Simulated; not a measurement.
# Tb2Cs2Cd2Se5Pd, PBE +U: a self-consistent calculation at fixed positions

Program: an electronic-structure code (development build), plane waves with its own PAW datasets. The cell is a crystal's, with a point defect. It was generated, and needn't be a real material.

## Input

Lengths are in Å, energies in eV and positions fractional. Keys for the starting density, mixing and convergence are left out.

```yaml
crystal:
  lattice:
    - [4.214757, -0.0047, 0.023443]
    - [2.11611, -7.938963, -0.004135]
    - [-0.061119, -0.022253, -11.154567]
  atoms:
    - { symbol: Tb, position: [0.995347, 0.02874, 0.003018], spin: 6.0 }
    - { symbol: Tb, position: [0.971874, 0.026602, 0.496801], spin: -6.0 }
    - { symbol: Cs, position: [0.759006, 0.523019, 0.736289] }
    - { symbol: Cs, position: [0.255783, 0.476096, 0.265797] }
    - { symbol: Cd, position: [0.483175, 0.085406, 0.746091] }
    - { symbol: Cd, position: [0.531295, 0.900057, 0.221913] }
    - { symbol: Se, position: [0.393245, 0.212192, 0.938533] }
    - { symbol: Se, position: [0.611047, 0.778906, 0.446021] }
    - { symbol: Se, position: [0.607129, 0.727478, 0.064328] }
    - { symbol: Se, position: [0.446321, 0.236285, 0.539334] }
    - { symbol: Se, position: [0.09133, 0.885144, 0.738734] }
    - { symbol: Pd, position: [0.971799, 0.114568, 0.241307], spin: 1.0 }
kpoints:
  mp_grid: { grid: [5, 3, 2], shift: [0.0, 0.0, 0.5] }
magnetization:
  spin_polarized: true
scf:
  occupations: { method: fermi_dirac }
hamiltonian:
  pseudopotentials: { kind: paw }
  xc: pbe
  hubbard:
    sites: [{ species: Tb, l: f, u_eff: 2.23 }]
    projectors: all-electron-ortho-atomic
basis:
  ecutwfc: 420
```

## Result

- Free energy: -82067.0372 eV per cell, -6838.9198 eV per atom (its zero depends on the PAW datasets)
- Energy extrapolated to zero smearing: -82067.0274 eV per cell
- Valence electrons: 194
- k-points at the start of the run: 15
- Spin: collinear
- Total spin moment of the cell: about 0.0 μB

Electrons near each atom are the smooth valence density's integral over a sphere (radii in Å: Tb 1.40, Cs 1.40, Cd 1.40, Se 1.40, Pd 1.40). The spheres may overlap, only waves up to 11 Å⁻¹ are summed, and the values aren't ionic charges. The spin moments are the program's own, from other spheres that don't overlap.

| Atom | Electrons | Spin moment, μB |
|---|---|---|
| Tb 1 | 16.75 | 5.89 |
| Tb 2 | 16.78 | -5.87 |
| Cs 3 | 6.68 | 0.00 |
| Cs 4 | 6.70 | 0.00 |
| Cd 5 | 18.96 | 0.00 |
| Cd 6 | 19.05 | 0.00 |
| Se 7 | 15.31 | -0.01 |
| Se 8 | 15.05 | 0.00 |
| Se 9 | 15.20 | 0.00 |
| Se 10 | 15.22 | 0.00 |
| Se 11 | 15.09 | 0.00 |
| Pd 12 | 17.32 | 0.01 |

Long-wave Fourier components of the smooth valence density, as its integral over the cell times exp(-iG·r), in electrons:

| h k l | d, Å | Re | Im |
|---|---|---|---|
| 0 0 1 | 11.154 | 0.19 | -4.03 |
| 0 1 0 | 7.937 | 79.9 | -5.48 |
| 0 1 1 | 6.479 | 17.5 | 2.01 |
| 0 1 -1 | 6.454 | -15.8 | 0.64 |
| 0 0 2 | 5.577 | -0.60 | -8.68 |
| 0 1 2 | 4.572 | 2.79 | -9.89 |
| 0 1 -2 | 4.554 | -12.1 | -2.85 |
| 1 1 0 | 4.076 | -9.65 | -6.91 |
| 1 0 0 | 4.071 | -21.0 | 3.79 |
| 0 2 0 | 3.968 | 2.47 | -16.5 |
| 1 1 -1 | 3.840 | 22.3 | -10.7 |
| 1 0 -1 | 3.839 | -14.3 | -1.33 |
| 1 1 1 | 3.816 | -28.8 | -10.1 |
| 1 0 1 | 3.810 | 15.0 | -7.44 |

This state isn't known to be the ground state. An open f shell has many self-consistent states, and a run often ends in a higher one.
